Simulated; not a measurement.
# O6CoReMn2, r2SCAN +U: a self-consistent calculation at fixed positions

Program: an electronic-structure code (development build), plane waves with its own PAW datasets. The cell is a known structure type with other elements put in, then strained and with its atoms displaced. It was generated, and needn't be a real material.

## Input

Lengths are in Å, energies in eV and positions fractional. Keys for the starting density, mixing and convergence are left out.

```yaml
crystal:
  lattice:
    - [0.057527, 4.933119, -0.091814]
    - [5.025429, 0.057527, -0.038561]
    - [2.569036, 2.56094, -3.667412]
  atoms:
    - { symbol: O, position: [0.236021, 0.293178, 0.991046] }
    - { symbol: O, position: [0.292447, 0.762635, 0.001933] }
    - { symbol: O, position: [0.772263, 0.711204, 0.993558] }
    - { symbol: O, position: [0.717934, 0.227553, 0.992908] }
    - { symbol: Co, position: [0.001889, 0.006515, 0.010355], spin: 3.0 }
    - { symbol: Re, position: [0.504079, 0.507512, 0.988608], spin: 2.0 }
    - { symbol: Mn, position: [0.756573, 0.249297, 0.491614], spin: 4.5 }
    - { symbol: Mn, position: [0.24602, 0.726687, 0.521772], spin: 4.5 }
    - { symbol: O, position: [0.250192, 0.257751, 0.488241] }
    - { symbol: O, position: [0.74085, 0.73436, 0.523615] }
kpoints:
  mp_grid: { grid: [5, 5, 5], shift: [0.0, 0.5, 0.0] }
magnetization:
  spin_polarized: true
scf:
  occupations: { method: fermi_dirac, width: 0.0642 }
  lower_state_search: full
hamiltonian:
  pseudopotentials: { kind: paw }
  xc: r2scan
  hubbard:
    projectors: all-electron-ortho-atomic
    sites:
      - { species: Co, l: d, u_eff: 3.15 }
      - { species: Mn, l: d, u_eff: 1.63 }
      - { species: Re, l: d, u_eff: 2.1 }
    double_counting: amf
basis:
  ecutwfc: 500
```

## Result

- Free energy: -27225.3496 eV per cell, -2722.5350 eV per atom (its zero depends on the PAW datasets)
- Energy extrapolated to zero smearing: -27225.3341 eV per cell
- Valence electrons: 98
- k-points at the start of the run: 63
- Spin: collinear
- Total spin moment of the cell: about 8.0 μB

Electrons near each atom are the smooth valence density's integral over a sphere (radii in Å: O 0.95, Co 1.39, Re 1.40, Mn 1.40). The spheres may overlap, only waves up to 11 Å⁻¹ are summed, and the values aren't ionic charges. The spin moments are the program's own, from other spheres that don't overlap.

| Atom | Electrons | Spin moment, μB |
|---|---|---|
| O 1 | 6.10 | 0.03 |
| O 2 | 6.15 | 0.04 |
| O 3 | 6.04 | 0.02 |
| O 4 | 6.06 | 0.05 |
| Co 5 | 18.63 | -0.81 |
| Re 6 | 17.99 | -0.21 |
| Mn 7 | 13.83 | 4.25 |
| Mn 8 | 13.85 | 4.20 |
| O 9 | 5.97 | 0.04 |
| O 10 | 6.11 | 0.03 |

Long-wave Fourier components of the smooth valence density, as its integral over the cell times exp(-iG·r), in electrons:

| h k l | d, Å | Re | Im |
|---|---|---|---|
| 0 1 1 | 4.149 | 1.58 | -1.78 |
| 1 0 1 | 4.139 | 2.95 | -1.49 |
| 0 1 0 | 4.092 | -0.17 | -0.23 |
| 1 0 0 | 4.000 | 3.14 | 0.12 |
| 0 0 1 | 3.600 | 10.4 | 1.76 |
| 1 1 1 | 3.559 | 9.52 | -1.95 |
| 1 -1 0 | 3.479 | 9.65 | 2.99 |
| 1 1 2 | 2.579 | 28.2 | -2.00 |
| 1 -1 1 | 2.522 | 27.8 | -1.19 |
| 0 2 1 | 2.512 | 29.5 | -0.46 |
| 1 1 0 | 2.486 | 27.6 | 0.05 |
| 1 -1 -1 | 2.483 | 27.6 | -0.15 |
| 2 0 1 | 2.465 | 29.1 | -1.43 |
| 1 0 2 | 2.190 | 2.49 | -1.89 |

This state isn't known to be the ground state.
